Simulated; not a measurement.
# Nb4O5FLi, PBE: a self-consistent calculation at fixed positions

Program: an electronic-structure code (development build), plane waves with its own PAW datasets. The cell is a known structure type with other elements put in, then strained and with its atoms displaced. It was generated, and needn't be a real material.

## Input

Lengths are in Å, energies in eV and positions fractional. Keys for the starting density, mixing and convergence are left out.

```yaml
crystal:
  lattice:
    - [3.857022, 0.030956, -0.009305]
    - [0.030956, 3.862058, -0.003117]
    - [-0.01876, -0.006284, 7.928852]
  atoms:
    - { symbol: Nb, position: [0.551795, 0.002345, 0.984741] }
    - { symbol: Nb, position: [0.009015, 0.514164, 0.003354] }
    - { symbol: O, position: [0.023845, 0.031814, 0.001219] }
    - { symbol: Nb, position: [0.532075, 0.536122, 0.251472] }
    - { symbol: Nb, position: [0.507499, 0.481557, 0.769731] }
    - { symbol: F, position: [0.467937, 0.482384, 0.490255] }
    - { symbol: O, position: [0.998344, 0.479687, 0.276936] }
    - { symbol: O, position: [0.452344, 0.002127, 0.280305] }
    - { symbol: O, position: [0.000755, 0.446601, 0.74508] }
    - { symbol: O, position: [0.545027, 0.990205, 0.752726] }
    - { symbol: Li, position: [0.007489, 0.967869, 0.485537] }
kpoints:
  mp_grid: { grid: [5, 5, 3], shift: [0.5, 0.0, 0.0] }
magnetization:
  spin_polarized: false
scf:
  occupations: { method: fermi_dirac, width: 0.0392 }
  lower_state_search: "off"
hamiltonian:
  pseudopotentials: { kind: paw }
  xc: pbe
basis:
  ecutwfc: 420
```

## Result

- Free energy: -22062.5285 eV per cell, -2005.6844 eV per atom (its zero depends on the PAW datasets)
- Energy extrapolated to zero smearing: -22062.5214 eV per cell
- Valence electrons: 92
- k-points at the start of the run: 38
- Spin: not polarised

Electrons near each atom are the smooth valence density's integral over a sphere (radii in Å: Nb 1.40, O 0.95, F 0.96, Li 1.40). The spheres may overlap, only waves up to 11 Å⁻¹ are summed, and the values aren't ionic charges.

| Atom | Electrons |
|---|---|
| Nb 1 | 12.95 |
| Nb 2 | 12.64 |
| O 3 | 6.11 |
| Nb 4 | 12.72 |
| Nb 5 | 12.62 |
| F 6 | 6.81 |
| O 7 | 5.88 |
| O 8 | 5.83 |
| O 9 | 5.89 |
| O 10 | 6.00 |
| Li 11 | 2.33 |

Long-wave Fourier components of the smooth valence density, as its integral over the cell times exp(-iG·r), in electrons:

| h k l | d, Å | Re | Im |
|---|---|---|---|
| 0 0 1 | 7.929 | 19.0 | 0.26 |
| 0 0 2 | 3.964 | -6.08 | 8.19 |
| 0 1 0 | 3.862 | -15.9 | -1.74 |
| 1 0 0 | 3.857 | -15.2 | 2.33 |
| 1 0 -1 | 3.475 | 9.39 | 3.99 |
| 0 1 -1 | 3.474 | 4.13 | -1.15 |
| 0 1 1 | 3.470 | 10.8 | 1.12 |
| 1 0 1 | 3.462 | 5.67 | 2.11 |
| 1 0 -2 | 2.771 | 12.5 | 2.30 |
| 0 1 -2 | 2.768 | 11.7 | 0.38 |
| 0 1 2 | 2.764 | 12.3 | 0.44 |
| 1 0 2 | 2.758 | 12.5 | -5.57 |
| 1 1 0 | 2.751 | -5.88 | -1.07 |
| 1 -1 0 | 2.707 | -4.72 | 3.09 |

This state isn't known to be the ground state.
